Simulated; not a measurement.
# S4GaInRu, a composed functional: a self-consistent calculation at fixed positions

Program: an electronic-structure code (development build), plane waves with its own PAW datasets. The cell is a known structure type with other elements put in, at an estimated volume. It was generated, and needn't be a real material.

## Input

Lengths are in Å, energies in eV and positions fractional. Keys for the starting density, mixing and convergence are left out.

```yaml
crystal:
  lattice:
    - [3.826505, 0.0, 0.0]
    - [-1.913252, 3.313851, 0.0]
    - [0.0, 0.0, 12.437362]
  atoms:
    - { symbol: S, position: [0.0, 0.0, 0.342] }
    - { symbol: S, position: [0.3333, 0.6667, 0.102] }
    - { symbol: Ga, position: [0.3333, 0.6667, 0.286] }
    - { symbol: In, position: [0.3333, 0.6667, 0.804] }
    - { symbol: Ru, position: [0.0, 0.0, 0.537] }
    - { symbol: S, position: [0.6667, 0.3333, 0.923] }
    - { symbol: S, position: [0.3333, 0.6667, 0.611] }
kpoints:
  mp_grid: { grid: [3, 3, 1], shift: [0, 0, 0] }
magnetization:
  spin_polarized: false
scf:
  occupations: { method: methfessel_paxton, width: 0.016 }
hamiltonian:
  pseudopotentials: { kind: paw }
  xc:
    exchange: pbe
    correlation: pbe
    exx: { coeff: 0.238, omega: 0.28 }
basis:
  ecutwfc: 420
```

## Result

The hybrid ran on the mesh above. Its free energy and density were then corrected to a 5×5×2 mesh, by adding the change that a PBE run showed between the two meshes.

- Free energy: -18875.1386 eV per cell, -2696.4484 eV per atom (its zero depends on the PAW datasets)
- Valence electrons: 66
- k-points at the start of the run: 4
- Spin: not polarised

Electrons near each atom are the smooth valence density's integral over a sphere (radii in Å: S 1.32, Ga 1.40, In 1.40, Ru 1.40). The spheres may overlap, only waves up to 11 Å⁻¹ are summed, and the values aren't ionic charges.

| Atom | Electrons |
|---|---|
| S 1 | 5.51 |
| S 2 | 5.05 |
| Ga 3 | 12.24 |
| In 4 | 11.42 |
| Ru 5 | 15.07 |
| S 6 | 5.12 |
| S 7 | 5.50 |

Long-wave Fourier components of the smooth valence density, as its integral over the cell times exp(-iG·r), in electrons:

| h k l | d, Å | Re | Im |
|---|---|---|---|
| 0 0 1 | 12.437 | -11.5 | 1.12 |
| 0 0 2 | 6.219 | -3.33 | 4.51 |
| 0 0 3 | 4.146 | -6.12 | 13.8 |
| 1 0 0 | 3.314 | 0.24 | -17.8 |
| 0 1 0 | 3.314 | 0.24 | 17.8 |
| 1 -1 0 | 3.314 | 0.23 | 17.8 |
| 1 0 1 | 3.202 | -15.6 | 1.60 |
| 1 0 -1 | 3.202 | -10.6 | 1.68 |
| 0 1 1 | 3.202 | -10.6 | -1.68 |
| 0 1 -1 | 3.202 | -15.6 | -1.60 |
| 1 -1 1 | 3.202 | -10.6 | -1.71 |
| 1 -1 -1 | 3.202 | -15.6 | -1.60 |
| 0 0 4 | 3.109 | 5.23 | -24.6 |
| 0 1 2 | 2.925 | 11.6 | -17.0 |

This state isn't known to be the ground state.
